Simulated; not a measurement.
# Se4K2Fe2, PBE: a self-consistent calculation at fixed positions

Program: an electronic-structure code (development build), plane waves with its own PAW datasets. The cell is a known structure type with other elements put in, at an estimated volume. It was generated, and needn't be a real material.

## Input

Lengths are in Å, energies in eV and positions fractional. Keys for the starting density, mixing and convergence are left out.

```yaml
crystal:
  lattice:
    - [0.0, 5.593249, 0.0]
    - [6.099086, -2.796624, 0.0]
    - [3.41936, 0.0, -6.386451]
  atoms:
    - { symbol: Se, position: [0.5357, 0.0714, 0.7101] }
    - { symbol: Se, position: [0.4643, 0.9286, 0.2899] }
    - { symbol: K, position: [0.1752, 0.3504, 0.3686] }
    - { symbol: K, position: [0.8248, 0.6496, 0.6314] }
    - { symbol: Fe, position: [0.2493, 0.0, 0.0], spin: 4.0 }
    - { symbol: Fe, position: [0.7507, 0.0, 0.0], spin: -4.0 }
    - { symbol: Se, position: [0.1783, 0.3566, 0.9093] }
    - { symbol: Se, position: [0.8217, 0.6434, 0.0907] }
kpoints:
  mp_grid: { grid: [4, 4, 3], shift: [0.0, 0.0, 0.5] }
magnetization:
  spin_polarized: true
  magnetic_field: -87.69
scf:
  occupations: { method: fermi_dirac, width: 0.0119 }
hamiltonian:
  pseudopotentials: { kind: paw }
  xc: pbe
basis:
  ecutwfc: 420
```

## Result

- Free energy: -33918.5266 eV per cell, -4239.8158 eV per atom (its zero depends on the PAW datasets)
- Energy extrapolated to zero smearing: -33918.5266 eV per cell
- Valence electrons: 114
- k-points at the start of the run: 17
- Spin: collinear
- Total spin moment of the cell: about 0.0 μB

Electrons near each atom are the smooth valence density's integral over a sphere (radii in Å: Se 1.40, K 1.40, Fe 1.40). The spheres may overlap, only waves up to 11 Å⁻¹ are summed, and the values aren't ionic charges. The spin moments are the program's own, from other spheres that don't overlap.

| Atom | Electrons | Spin moment, μB |
|---|---|---|
| Se 1 | 15.04 | 0.00 |
| Se 2 | 15.04 | 0.00 |
| K 3 | 7.81 | 0.00 |
| K 4 | 7.81 | 0.00 |
| Fe 5 | 15.57 | 2.97 |
| Fe 6 | 15.57 | -2.97 |
| Se 7 | 15.04 | 0.00 |
| Se 8 | 15.04 | 0.00 |

Long-wave Fourier components of the smooth valence density, as its integral over the cell times exp(-iG·r), in electrons:

| h k l | d, Å | Re | Im |
|---|---|---|---|
| 0 0 1 | 6.386 | 36.4 | 0.00 |
| 0 1 1 | 5.624 | 28.5 | 0.00 |
| 0 1 0 | 5.377 | 27.6 | 0.00 |
| 1 -1 0 | 4.962 | -8.49 | 0.00 |
| 1 0 0 | 4.962 | -8.49 | 0.00 |
| 1 -1 -1 | 4.412 | 10.8 | 0.00 |
| 1 0 1 | 4.412 | 10.8 | 0.00 |
| 0 1 2 | 3.588 | 21.3 | 0.00 |
| 1 0 -1 | 3.561 | 12.3 | 0.00 |
| 1 -1 1 | 3.561 | 12.3 | 0.00 |
| 0 1 -1 | 3.398 | -2.03 | 0.00 |
| 1 1 1 | 3.278 | -22.4 | 0.00 |
| 1 -2 -1 | 3.278 | -22.4 | 0.00 |
| 0 0 2 | 3.193 | 12.0 | 0.00 |

This state isn't known to be the ground state.
